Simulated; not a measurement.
# Ta2Er2O8, PBE: a self-consistent calculation at fixed positions

Program: an electronic-structure code (development build), plane waves with its own PAW datasets. The cell matches entry 1530905 of the Crystallography Open Database, at 1.046 times its volume per atom.

## Input

Lengths are in Å, energies in eV and positions fractional. Keys for the starting density, mixing and convergence are left out.

```yaml
crystal:
  lattice:
    - [5.368962, 0.0, 0.0]
    - [0.0, 5.524246, 0.0]
    - [-0.580914, 0.0, 5.14649]
  atoms:
    - { symbol: Ta, position: [0.25, 0.3049, 0.0] }
    - { symbol: Ta, position: [0.75, 0.6951, 0.0] }
    - { symbol: Er, position: [0.25, 0.7662, 0.5] }
    - { symbol: Er, position: [0.75, 0.2338, 0.5] }
    - { symbol: O, position: [0.4947, 0.4351, 0.2692] }
    - { symbol: O, position: [0.0053, 0.4351, 0.7308] }
    - { symbol: O, position: [0.5053, 0.5649, 0.7308] }
    - { symbol: O, position: [0.9947, 0.5649, 0.2692] }
    - { symbol: O, position: [0.0981, 0.0832, 0.2507] }
    - { symbol: O, position: [0.4019, 0.0832, 0.7493] }
    - { symbol: O, position: [0.9019, 0.9168, 0.7493] }
    - { symbol: O, position: [0.5981, 0.9168, 0.2507] }
kpoints:
  mp_grid: { grid: [4, 3, 4], shift: [0.5, 0.5, 0.0] }
magnetization:
  spin_polarized: false
scf:
  occupations: { method: fermi_dirac }
  lower_state_search: "off"
hamiltonian:
  pseudopotentials: { kind: paw }
  xc: pbe
basis:
  ecutwfc: 420
```

## Result

- Free energy: -48588.3809 eV per cell, -4049.0317 eV per atom (its zero depends on the PAW datasets)
- Energy extrapolated to zero smearing: -48587.7358 eV per cell
- Valence electrons: 118
- k-points at the start of the run: 16
- Spin: not polarised

Electrons near each atom are the smooth valence density's integral over a sphere (radii in Å: Ta 1.40, Er 1.40, O 0.95). The spheres may overlap, only waves up to 11 Å⁻¹ are summed, and the values aren't ionic charges.

| Atom | Electrons |
|---|---|
| Ta 1 | 11.47 |
| Ta 2 | 11.47 |
| Er 3 | 20.24 |
| Er 4 | 20.24 |
| O 5 | 5.79 |
| O 6 | 5.79 |
| O 7 | 5.79 |
| O 8 | 5.79 |
| O 9 | 5.65 |
| O 10 | 5.65 |
| O 11 | 5.65 |
| O 12 | 5.65 |

Long-wave Fourier components of the smooth valence density, as its integral over the cell times exp(-iG·r), in electrons:

| h k l | d, Å | Re | Im |
|---|---|---|---|
| 0 1 0 | 5.524 | -3.92 | 0.00 |
| 0 0 1 | 5.146 | -20.3 | 0.00 |
| 1 1 0 | 3.838 | 11.5 | 0.00 |
| 1 -1 0 | 3.838 | -11.5 | 0.00 |
| 0 1 1 | 3.766 | -6.46 | 0.00 |
| 0 1 -1 | 3.766 | -6.46 | 0.00 |
| 1 1 -1 | 3.203 | -42.6 | 0.00 |
| 1 -1 -1 | 3.203 | 42.6 | 0.00 |
| 1 1 1 | 2.964 | -40.6 | 0.00 |
| 1 -1 1 | 2.964 | 40.6 | 0.00 |
| 0 2 0 | 2.762 | -15.6 | 0.00 |
| 2 0 0 | 2.667 | -15.8 | 0.00 |
| 0 0 2 | 2.573 | 4.70 | 0.00 |
| 2 0 -1 | 2.485 | 27.0 | 0.00 |

This state isn't known to be the ground state.
